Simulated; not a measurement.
# SrSb2O5, PBE0: a self-consistent calculation at fixed positions

Program: an electronic-structure code (development build), plane waves with its own PAW datasets. The cell is a crystal's, with a point defect. It was generated, and needn't be a real material.

## Input

Lengths are in Å, energies in eV and positions fractional. Keys for the starting density, mixing and convergence are left out.

```yaml
crystal:
  lattice:
    - [2.566647, 4.439655, 0.011635]
    - [-2.52606, 4.416223, 0.046113]
    - [-0.03509, 0.033932, 5.172964]
  atoms:
    - { symbol: Sr, position: [0.012735, 0.99939, 0.006902] }
    - { symbol: Sb, position: [0.345539, 0.329273, 0.49678] }
    - { symbol: Sb, position: [0.662649, 0.665535, 0.489009] }
    - { symbol: O, position: [0.383538, 0.613259, 0.320642] }
    - { symbol: O, position: [0.017923, 0.369331, 0.294095] }
    - { symbol: O, position: [0.99191, 0.631888, 0.707689] }
    - { symbol: O, position: [0.630513, 0.371038, 0.696124] }
    - { symbol: O, position: [0.373229, 0.017591, 0.698851] }
kpoints:
  mp_grid: { grid: [3, 3, 2], shift: [0, 0, 0] }
magnetization:
  spin_polarized: false
scf:
  occupations: { method: fermi_dirac }
hamiltonian:
  pseudopotentials: { kind: paw }
  xc: pbe0
basis:
  ecutwfc: 420
```

## Result

The hybrid ran on the mesh above. Its free energy and density were then corrected to a 4×4×4 mesh, by adding the change that a PBE run showed between the two meshes.

- Free energy: -19357.3701 eV per cell, -2419.6713 eV per atom (its zero depends on the PAW datasets)
- Valence electrons: 70
- k-points at the start of the run: 10
- Spin: not polarised

Electrons near each atom are the smooth valence density's integral over a sphere (radii in Å: Sr 1.40, Sb 1.40, O 0.95). The spheres may overlap, only waves up to 11 Å⁻¹ are summed, and the values aren't ionic charges.

| Atom | Electrons |
|---|---|
| Sr 1 | 8.05 |
| Sb 2 | 14.70 |
| Sb 3 | 14.34 |
| O 4 | 6.07 |
| O 5 | 5.89 |
| O 6 | 5.83 |
| O 7 | 5.94 |
| O 8 | 5.93 |

Long-wave Fourier components of the smooth valence density, as its integral over the cell times exp(-iG·r), in electrons:

| h k l | d, Å | Re | Im |
|---|---|---|---|
| 0 0 1 | 5.172 | -25.5 | 4.11 |
| 1 0 0 | 4.432 | -6.22 | -3.96 |
| 1 1 0 | 4.428 | -5.24 | -3.42 |
| 0 1 0 | 4.397 | -13.8 | -1.07 |
| 1 1 1 | 3.386 | 9.87 | -2.50 |
| 0 1 1 | 3.381 | 17.7 | 5.03 |
| 1 0 -1 | 3.374 | 20.1 | 3.34 |
| 1 0 1 | 3.357 | 13.4 | -2.04 |
| 1 1 -1 | 3.342 | 17.1 | 3.19 |
| 0 1 -1 | 3.320 | 16.9 | -4.66 |
| 0 0 2 | 2.586 | 3.21 | -0.54 |
| 2 1 0 | 2.564 | 7.24 | 3.38 |
| 1 -1 0 | 2.546 | 11.7 | -3.94 |
| 1 2 0 | 2.543 | 9.42 | -2.69 |

This state isn't known to be the ground state.
